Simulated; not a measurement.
# Ce2Cr2O8, PBE: a self-consistent calculation at fixed positions

Program: an electronic-structure code (development build), plane waves with its own PAW datasets. The cell is a known structure type with other elements put in, at an estimated volume. It was generated, and needn't be a real material.

## Input

Lengths are in Å, energies in eV and positions fractional. Keys for the starting density, mixing and convergence are left out.

```yaml
crystal:
  lattice:
    - [-3.631572, 3.631572, 3.204176]
    - [3.631572, -3.631572, 3.204176]
    - [3.631572, 3.631572, -3.204176]
  atoms:
    - { symbol: Ce, position: [0.0, 0.0, 0.0] }
    - { symbol: Ce, position: [0.75, 0.25, 0.5] }
    - { symbol: Cr, position: [0.5, 0.5, 0.0] }
    - { symbol: Cr, position: [0.25, 0.75, 0.5] }
    - { symbol: O, position: [0.514, 0.332, 0.182] }
    - { symbol: O, position: [0.082, 0.4, 0.318] }
    - { symbol: O, position: [0.15, 0.332, 0.818] }
    - { symbol: O, position: [0.082, 0.764, 0.682] }
    - { symbol: O, position: [0.236, 0.918, 0.318] }
    - { symbol: O, position: [0.668, 0.486, 0.818] }
    - { symbol: O, position: [0.6, 0.918, 0.682] }
    - { symbol: O, position: [0.668, 0.85, 0.182] }
kpoints:
  mp_grid: { grid: [4, 4, 4], shift: [0.5, 0.5, 0.5] }
magnetization:
  spin_polarized: false
scf:
  occupations: { method: fermi_dirac, width: 0.0203 }
  lower_state_search: "off"
hamiltonian:
  pseudopotentials: { kind: paw }
  xc: pbe
basis:
  ecutwfc: 420
```

## Result

- Free energy: -24457.5712 eV per cell, -2038.1309 eV per atom (its zero depends on the PAW datasets)
- Energy extrapolated to zero smearing: -24457.5610 eV per cell
- Valence electrons: 100
- k-points at the start of the run: 11
- Spin: not polarised

Electrons near each atom are the smooth valence density's integral over a sphere (radii in Å: Ce 1.40, Cr 1.40, O 0.95). The spheres may overlap, only waves up to 11 Å⁻¹ are summed, and the values aren't ionic charges.

| Atom | Electrons |
|---|---|
| Ce 1 | 9.33 |
| Ce 2 | 9.33 |
| Cr 3 | 16.05 |
| Cr 4 | 16.05 |
| O 5 | 5.72 |
| O 6 | 5.72 |
| O 7 | 5.72 |
| O 8 | 5.72 |
| O 9 | 5.72 |
| O 10 | 5.72 |
| O 11 | 5.72 |
| O 12 | 5.72 |

Long-wave Fourier components of the smooth valence density, as its integral over the cell times exp(-iG·r), in electrons:

| h k l | d, Å | Re | Im |
|---|---|---|---|
| 1 0 0 | 4.805 | -5.69 | -5.69 |
| 0 1 0 | 4.805 | -5.69 | 5.69 |
| 0 1 -1 | 4.805 | -5.69 | -5.69 |
| 1 0 -1 | 4.805 | -5.69 | 5.69 |
| 1 -1 1 | 3.632 | 39.2 | 0.00 |
| 1 -1 -1 | 3.632 | 39.2 | 0.00 |
| 0 1 1 | 2.897 | -11.8 | -11.8 |
| 0 1 -2 | 2.897 | -11.8 | 11.8 |
| 1 0 1 | 2.897 | -11.8 | 11.8 |
| 1 0 -2 | 2.897 | -11.8 | -11.8 |
| 1 -2 1 | 2.897 | -11.8 | -11.8 |
| 2 -1 0 | 2.897 | -11.8 | 11.8 |
| 1 -2 0 | 2.897 | -11.8 | 11.8 |
| 2 -1 -1 | 2.897 | -11.8 | -11.8 |

This state isn't known to be the ground state.
